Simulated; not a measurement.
# Co5Nd, r2SCAN: a self-consistent calculation at fixed positions

Program: an electronic-structure code (development build), plane waves with its own PAW datasets. The cell matches entry 1524252 of the Crystallography Open Database, at 1.024 times its volume per atom.

## Input

Lengths are in Å, energies in eV and positions fractional. Keys for the starting density, mixing and convergence are left out.

```yaml
crystal:
  lattice:
    - [5.04960237, 0.0, 0.0]
    - [-2.52480118, 4.37308668, 0.0]
    - [0.0, 0.0, 3.99130247]
  atoms:
    - { symbol: Co, position: [0.3333, 0.6667, 0.0], spin: 3.0 }
    - { symbol: Co, position: [0.6666, 0.3333, 0.0], spin: 3.0 }
    - { symbol: Co, position: [0.5, 0.0, 0.5], spin: 3.0 }
    - { symbol: Co, position: [0.5, 0.5, 0.5], spin: 3.0 }
    - { symbol: Co, position: [0.0, 0.5, 0.5], spin: 3.0 }
    - { symbol: Nd, position: [0.0, 0.0, 0.0], spin: 3.0 }
kpoints:
  mp_grid: { grid: [4, 4, 5], shift: [0.0, 0.0, 0.5] }
magnetization:
  spin_polarized: true
scf:
  occupations: { method: cold, width: 0.1228 }
hamiltonian:
  pseudopotentials: { kind: paw }
  xc: r2scan
basis:
  ecutwfc: 500
```

## Result

- Free energy: -33003.1653 eV per cell, -5500.5276 eV per atom (its zero depends on the PAW datasets)
- Energy extrapolated to zero smearing: -33003.1624 eV per cell
- Valence electrons: 99
- k-points at the start of the run: 42 (the crystal's symmetry wasn't imposed)
- Spin: collinear
- Total spin moment of the cell: about 4.6 μB

Electrons near each atom are the smooth valence density's integral over a sphere (radii in Å: Co 1.39, Nd 1.40). The spheres may overlap, only waves up to 11 Å⁻¹ are summed, and the values aren't ionic charges. The spin moments are the program's own, from other spheres that don't overlap.

| Atom | Electrons | Spin moment, μB |
|---|---|---|
| Co 1 | 16.84 | 1.88 |
| Co 2 | 16.84 | 1.88 |
| Co 3 | 16.83 | 1.85 |
| Co 4 | 16.83 | 1.85 |
| Co 5 | 16.83 | 1.85 |
| Nd 6 | 11.63 | -3.35 |

Long-wave Fourier components of the smooth valence density, as its integral over the cell times exp(-iG·r), in electrons:

| h k l | d, Å | Re | Im |
|---|---|---|---|
| 0 1 0 | 4.373 | -19.8 | 0.00 |
| 1 0 0 | 4.373 | -19.8 | 0.00 |
| 1 -1 0 | 4.373 | -19.8 | 0.00 |
| 0 0 1 | 3.991 | -5.34 | 0.00 |
| 0 1 1 | 2.948 | 6.43 | 0.00 |
| 0 1 -1 | 2.948 | 6.43 | 0.00 |
| 1 0 1 | 2.948 | 6.41 | 0.00 |
| 1 0 -1 | 2.948 | 6.41 | 0.00 |
| 1 -1 1 | 2.948 | 6.42 | 0.00 |
| 1 -1 -1 | 2.948 | 6.42 | 0.00 |
| 1 1 0 | 2.525 | 16.4 | 0.01 |
| 1 -2 0 | 2.525 | 16.5 | 0.01 |
| 2 -1 0 | 2.525 | 16.4 | 0.01 |
| 0 2 0 | 2.187 | 24.3 | 0.00 |

This state isn't known to be the ground state. An open f shell has many self-consistent states, and a run often ends in a higher one.
